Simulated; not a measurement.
# La2, PBE0: a self-consistent calculation at fixed positions

Program: an electronic-structure code (development build), plane waves with its own PAW datasets. The cell is a known structure type with other elements put in, then strained and with its atoms displaced. It was generated, and needn't be a real material.

## Input

Lengths are in Å, energies in eV and positions fractional. Keys for the starting density, mixing and convergence are left out.

```yaml
crystal:
  lattice:
    - [1.916787, 3.276367, -0.012837]
    - [-1.81422, 3.217149, -0.031273]
    - [0.030104, -0.041584, 5.965132]
  atoms:
    - { symbol: La, position: [0.316446, 0.324398, 0.246246] }
    - { symbol: La, position: [0.644272, 0.68262, 0.762021] }
kpoints:
  mp_grid: { grid: [4, 4, 2], shift: [0, 0, 0] }
magnetization:
  spin_polarized: false
scf:
  occupations: { method: fermi_dirac }
hamiltonian:
  pseudopotentials: { kind: paw }
  xc: pbe0
basis:
  ecutwfc: 420
```

## Result

The hybrid ran on the mesh above. Its free energy and density were then corrected to a 6×6×3 mesh, by adding the change that a PBE run showed between the two meshes.

- Free energy: -12506.6074 eV per cell, -6253.3037 eV per atom (its zero depends on the PAW datasets)
- Valence electrons: 22
- k-points at the start of the run: 20
- Spin: not polarised

Electrons near each atom are the smooth valence density's integral over a sphere (radii in Å: La 1.40). The spheres may overlap, only waves up to 11 Å⁻¹ are summed, and the values aren't ionic charges.

| Atom | Electrons |
|---|---|
| La 1 | 8.23 |
| La 2 | 8.23 |

Long-wave Fourier components of the smooth valence density, as its integral over the cell times exp(-iG·r), in electrons:

| h k l | d, Å | Re | Im |
|---|---|---|---|
| 0 0 1 | 5.965 | 0.84 | -0.02 |
| 1 0 0 | 3.279 | -4.58 | -0.57 |
| 1 1 0 | 3.245 | -4.84 | -0.49 |
| 0 1 0 | 3.190 | -3.70 | 0.08 |
| 0 0 2 | 2.982 | -7.59 | 0.40 |
| 1 0 1 | 2.876 | -6.35 | -0.62 |
| 1 0 -1 | 2.871 | 5.92 | 0.89 |
| 1 1 -1 | 2.868 | -6.15 | -0.79 |
| 1 1 1 | 2.834 | 5.67 | 0.43 |
| 0 1 -1 | 2.832 | 6.19 | 0.02 |
| 0 1 1 | 2.795 | -6.34 | 0.30 |
| 1 1 -2 | 2.211 | 1.95 | 0.30 |
| 1 0 2 | 2.208 | 1.81 | 0.13 |
| 1 0 -2 | 2.204 | 2.35 | 0.42 |

This state isn't known to be the ground state.
